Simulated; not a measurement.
# TlWO6Sr2, a composed functional +U: a self-consistent calculation at fixed positions

Program: an electronic-structure code (development build), plane waves with its own PAW datasets. The cell is a known structure type with other elements put in, at an estimated volume. It was generated, and needn't be a real material.

## Input

Lengths are in Å, energies in eV and positions fractional. Keys for the starting density, mixing and convergence are left out.

```yaml
crystal:
  lattice:
    - [0.0, 4.175166, 4.175166]
    - [4.175166, 0.0, 4.175166]
    - [4.175166, 4.175166, 0.0]
  atoms:
    - { symbol: Tl, position: [0.5, 0.5, 0.5] }
    - { symbol: W, position: [0.0, 0.0, 0.0] }
    - { symbol: O, position: [0.725, 0.275, 0.275] }
    - { symbol: O, position: [0.275, 0.725, 0.275] }
    - { symbol: O, position: [0.275, 0.725, 0.725] }
    - { symbol: O, position: [0.725, 0.275, 0.725] }
    - { symbol: O, position: [0.275, 0.275, 0.725] }
    - { symbol: O, position: [0.725, 0.725, 0.275] }
    - { symbol: Sr, position: [0.25, 0.25, 0.25] }
    - { symbol: Sr, position: [0.75, 0.75, 0.75] }
kpoints:
  mp_grid: { grid: [4, 4, 4], shift: [0.0, 0.0, 0.0] }
magnetization:
  spin_polarized: false
scf:
  occupations: { method: fermi_dirac }
  lower_state_search: "off"
hamiltonian:
  pseudopotentials: { kind: paw }
  xc: { exchange: { b88: 0.25, rpbe: 0.75 }, correlation: pbesol }
  hubbard:
    projectors: all-electron-ortho-atomic
    sites: [{ species: W, l: d, u_eff: 1.37 }]
basis:
  ecutwfc: 420
```

## Result

- Free energy: -32433.7352 eV per cell, -3243.3735 eV per atom (its zero depends on the PAW datasets)
- Energy extrapolated to zero smearing: -32433.5953 eV per cell
- Valence electrons: 83
- k-points at the start of the run: 8
- Spin: not polarised

Electrons near each atom are the smooth valence density's integral over a sphere (radii in Å: Tl 1.40, W 1.40, O 0.95, Sr 1.40). The spheres may overlap, only waves up to 11 Å⁻¹ are summed, and the values aren't ionic charges.

| Atom | Electrons |
|---|---|
| Tl 1 | 13.32 |
| W 2 | 11.84 |
| O 3 | 5.72 |
| O 4 | 5.72 |
| O 5 | 5.72 |
| O 6 | 5.72 |
| O 7 | 5.72 |
| O 8 | 5.72 |
| Sr 9 | 7.95 |
| Sr 10 | 7.95 |

Eigenvalues of the Hubbard occupation matrices (for one spin):

- W 2 5d: 0.40 0.40 0.42 0.42 0.42

Long-wave Fourier components of the smooth valence density, as its integral over the cell times exp(-iG·r), in electrons:

| h k l | d, Å | Re | Im |
|---|---|---|---|
| 0 0 1 | 4.821 | -4.47 | 0.00 |
| 0 1 0 | 4.821 | -4.47 | 0.00 |
| 1 0 0 | 4.821 | -4.47 | 0.00 |
| 1 1 1 | 4.821 | -4.47 | 0.00 |
| 0 1 1 | 4.175 | 16.9 | 0.00 |
| 1 0 1 | 4.175 | 16.9 | 0.00 |
| 1 1 0 | 4.175 | 16.9 | 0.00 |
| 0 1 -1 | 2.952 | 14.7 | 0.00 |
| 1 0 -1 | 2.952 | 14.7 | 0.00 |
| 1 1 2 | 2.952 | 14.7 | 0.00 |
| 1 2 1 | 2.952 | 14.7 | 0.00 |
| 1 -1 0 | 2.952 | 14.7 | 0.00 |
| 2 1 1 | 2.952 | 14.7 | 0.00 |
| 0 1 2 | 2.518 | 1.26 | 0.00 |

This state isn't known to be the ground state.
